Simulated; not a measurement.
# CdSnNa2S4, PBE with spin-orbit coupling: a self-consistent calculation at fixed positions

Program: an electronic-structure code (development build), plane waves with its own PAW datasets. The cell matches entry 7011307 of the Crystallography Open Database, at 1.039 times its volume per atom.

## Input

Lengths are in Å, energies in eV and positions fractional. Keys for the starting density, mixing and convergence are left out.

```yaml
crystal:
  lattice:
    - [4.70099147, 4.77138986, 0.0]
    - [4.70099147, -4.77138986, 0.0]
    - [4.70818325, 0.0, -4.73621092]
  atoms:
    - { symbol: Cd, position: [0.0054, 0.9946, 0.5] }
    - { symbol: Sn, position: [0.25505, 0.74495, 0.0] }
    - { symbol: Na, position: [0.7966, 0.2034, 0.0] }
    - { symbol: Na, position: [0.5373, 0.4627, 0.5] }
    - { symbol: S, position: [0.6156, 0.8502, 0.9741] }
    - { symbol: S, position: [0.1498, 0.3844, 0.0259] }
    - { symbol: S, position: [0.3335, 0.0803, 0.5618] }
    - { symbol: S, position: [0.9197, 0.6665, 0.4382] }
kpoints:
  mp_grid: { grid: [4, 4, 4], shift: [0.0, 0.0, 0.0] }
magnetization:
  noncollinear: true
  spin_orbit: true
scf:
  occupations: { method: cold, width: 0.1812 }
hamiltonian:
  pseudopotentials: { kind: paw_fr }
  xc: pbe
basis:
  ecutwfc: 420
```

## Result

- Free energy: -20870.8972 eV per cell, -2608.8622 eV per atom (its zero depends on the PAW datasets)
- Energy extrapolated to zero smearing: -20870.8972 eV per cell
- Valence electrons: 76
- k-points at the start of the run: 24
- Spin: spinor wavefunctions, with every site's spin moment under 0.01 μB

Electrons near each atom are the smooth valence density's integral over a sphere (radii in Å: Cd 1.40, Sn 1.40, Na 1.40, S 1.32). The spheres may overlap, only waves up to 11 Å⁻¹ are summed, and the values aren't ionic charges.

| Atom | Electrons |
|---|---|
| Cd 1 | 18.75 |
| Sn 2 | 12.38 |
| Na 3 | 8.20 |
| Na 4 | 8.31 |
| S 5 | 5.35 |
| S 6 | 5.35 |
| S 7 | 5.35 |
| S 8 | 5.35 |

Long-wave Fourier components of the smooth valence density, as its integral over the cell times exp(-iG·r), in electrons:

| h k l | d, Å | Re | Im |
|---|---|---|---|
| 0 1 1 | 5.471 | -8.83 | 7.59 |
| 1 0 1 | 5.471 | -8.83 | -7.59 |
| 0 1 0 | 5.466 | 12.6 | 5.09 |
| 1 0 0 | 5.466 | 12.6 | -5.09 |
| 1 -1 0 | 4.771 | 7.03 | 0.28 |
| 0 0 1 | 4.736 | -5.47 | 0.00 |
| 1 1 1 | 4.701 | -5.51 | 0.00 |
| 1 -1 -1 | 3.361 | -34.4 | 20.6 |
| 1 -1 1 | 3.361 | -34.4 | 20.6 |
| 0 2 1 | 3.349 | -35.7 | 3.63 |
| 2 0 1 | 3.349 | -35.7 | -3.63 |
| 1 1 2 | 3.339 | 25.4 | 0.00 |
| 1 1 0 | 3.334 | 25.3 | 0.00 |
| 1 -2 -1 | 2.872 | -11.9 | -0.88 |

This state isn't known to be the ground state.
